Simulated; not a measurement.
# GdPd2, r2SCAN: a self-consistent calculation at fixed positions

Program: an electronic-structure code (development build), plane waves with its own PAW datasets. The cell is a known structure type with other elements put in, at an estimated volume. It was generated, and needn't be a real material.

## Input

Lengths are in Å, energies in eV and positions fractional. Keys for the starting density, mixing and convergence are left out.

```yaml
crystal:
  lattice:
    - [2.27289346, 3.93676639, 0.0]
    - [-2.27289346, 3.93676639, 0.0]
    - [0.0, 0.0, 3.26260887]
  atoms:
    - { symbol: Gd, position: [0.0, 0.0, 0.0] }
    - { symbol: Pd, position: [0.3333, 0.3334, 0.5] }
    - { symbol: Pd, position: [0.6666, 0.6667, 0.5] }
kpoints:
  mp_grid: { grid: [5, 5, 6], shift: [0.0, 0.0, 0.5] }
magnetization:
  spin_polarized: true
scf:
  occupations: { method: fermi_dirac }
hamiltonian:
  pseudopotentials: { kind: paw }
  xc: r2scan
basis:
  ecutwfc: 500
```

## Result

- Free energy: -23319.7924 eV per cell, -7773.2641 eV per atom (its zero depends on the PAW datasets)
- Energy extrapolated to zero smearing: -23319.7671 eV per cell
- Valence electrons: 54
- k-points at the start of the run: 27
- Spin: collinear
- Total spin moment of the cell: about 7.2 μB

Electrons near each atom are the smooth valence density's integral over a sphere (radii in Å: Gd 1.40, Pd 1.40). The spheres may overlap, only waves up to 11 Å⁻¹ are summed, and the values aren't ionic charges. The spin moments are the program's own, from other spheres that don't overlap.

| Atom | Electrons | Spin moment, μB |
|---|---|---|
| Gd 1 | 15.69 | 7.08 |
| Pd 2 | 17.43 | -0.03 |
| Pd 3 | 17.43 | -0.03 |

Long-wave Fourier components of the smooth valence density, as its integral over the cell times exp(-iG·r), in electrons:

| h k l | d, Å | Re | Im |
|---|---|---|---|
| 0 1 0 | 3.937 | -1.32 | 0.00 |
| 1 0 0 | 3.937 | -1.32 | 0.00 |
| 1 1 0 | 3.937 | -1.31 | 0.00 |
| 0 0 1 | 3.263 | -13.8 | 0.00 |
| 0 1 1 | 2.512 | 18.6 | 0.00 |
| 0 1 -1 | 2.512 | 18.6 | 0.00 |
| 1 0 1 | 2.512 | 18.6 | 0.00 |
| 1 0 -1 | 2.512 | 18.6 | 0.00 |
| 1 1 1 | 2.512 | 18.6 | 0.00 |
| 1 1 -1 | 2.512 | 18.6 | 0.00 |
| 1 -1 0 | 2.273 | 25.4 | 0.01 |
| 1 2 0 | 2.273 | 25.4 | -0.01 |
| 2 1 0 | 2.273 | 25.4 | 0.01 |
| 0 2 0 | 1.968 | -0.93 | 0.00 |

This state isn't known to be the ground state.
